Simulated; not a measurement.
# Pt3In3Gd3, r2SCAN: a self-consistent calculation at fixed positions

Program: an electronic-structure code (development build), plane waves with its own PAW datasets. The cell is strained, with displaced atoms. It was generated, and needn't be a real material.

## Input

Lengths are in Å, energies in eV and positions fractional. Keys for the starting density, mixing and convergence are left out.

```yaml
crystal:
  lattice:
    - [3.914446, 6.848993, -0.115963]
    - [-3.713799, 6.733149, -0.141988]
    - [0.013461, -0.077031, 3.987828]
  atoms:
    - { symbol: Pt, position: [0.988706, 0.986159, 0.491647], spin: 0.0 }
    - { symbol: In, position: [0.25938, 0.73086, 0.986611], spin: 0.0 }
    - { symbol: In, position: [0.784459, 0.004959, 0.065581], spin: 0.0 }
    - { symbol: In, position: [0.988278, 0.219251, 0.960103], spin: 0.0 }
    - { symbol: Gd, position: [0.585354, 0.415609, 0.592386], spin: 7.0 }
    - { symbol: Gd, position: [0.416784, 0.980594, 0.462591], spin: 7.0 }
    - { symbol: Gd, position: [0.034985, 0.610093, 0.49059], spin: 7.0 }
    - { symbol: Pt, position: [0.336143, 0.316156, 0.995499], spin: 0.0 }
    - { symbol: Pt, position: [0.630281, 0.676782, 0.998062], spin: 0.0 }
kpoints:
  mp_grid: { grid: [3, 3, 5], shift: [0.5, 0.5, 0.0] }
magnetization:
  spin_polarized: true
scf:
  occupations: { method: fermi_dirac, width: 0.1273 }
hamiltonian:
  pseudopotentials: { kind: paw }
  xc: r2scan
basis:
  ecutwfc: 500
```

## Result

- Free energy: -82491.1143 eV per cell, -9165.6794 eV per atom (its zero depends on the PAW datasets)
- Energy extrapolated to zero smearing: -82490.9930 eV per cell
- Valence electrons: 147
- k-points at the start of the run: 23
- Spin: collinear
- Total spin moment of the cell: about 21.9 μB

Electrons near each atom are the smooth valence density's integral over a sphere (radii in Å: Pt 1.40, In 1.40, Gd 1.40). The spheres may overlap, only waves up to 11 Å⁻¹ are summed, and the values aren't ionic charges. The spin moments are the program's own, from other spheres that don't overlap.

| Atom | Electrons | Spin moment, μB |
|---|---|---|
| Pt 1 | 17.46 | 0.00 |
| In 2 | 11.70 | -0.01 |
| In 3 | 11.88 | 0.00 |
| In 4 | 11.60 | 0.00 |
| Gd 5 | 15.77 | 7.04 |
| Gd 6 | 15.68 | 7.04 |
| Gd 7 | 15.72 | 7.04 |
| Pt 8 | 16.98 | -0.04 |
| Pt 9 | 17.07 | -0.03 |

Long-wave Fourier components of the smooth valence density, as its integral over the cell times exp(-iG·r), in electrons:

| h k l | d, Å | Re | Im |
|---|---|---|---|
| 1 1 0 | 6.785 | 11.8 | 4.27 |
| 1 0 0 | 6.735 | -1.90 | -3.58 |
| 0 1 0 | 6.564 | 4.56 | 4.83 |
| 0 0 1 | 3.986 | 4.76 | 2.51 |
| 2 1 0 | 3.943 | 22.3 | 25.0 |
| 1 2 0 | 3.840 | 11.3 | -6.42 |
| 1 -1 0 | 3.813 | 16.1 | 0.23 |
| 1 1 -1 | 3.496 | -8.98 | -14.2 |
| 1 0 -1 | 3.449 | -10.3 | 3.94 |
| 0 1 -1 | 3.445 | -13.7 | 6.51 |
| 1 0 1 | 3.412 | -11.4 | -2.92 |
| 2 2 0 | 3.393 | 3.67 | 0.90 |
| 1 1 1 | 3.380 | -0.48 | 2.82 |
| 0 1 1 | 3.369 | -2.76 | -16.4 |

This state isn't known to be the ground state.
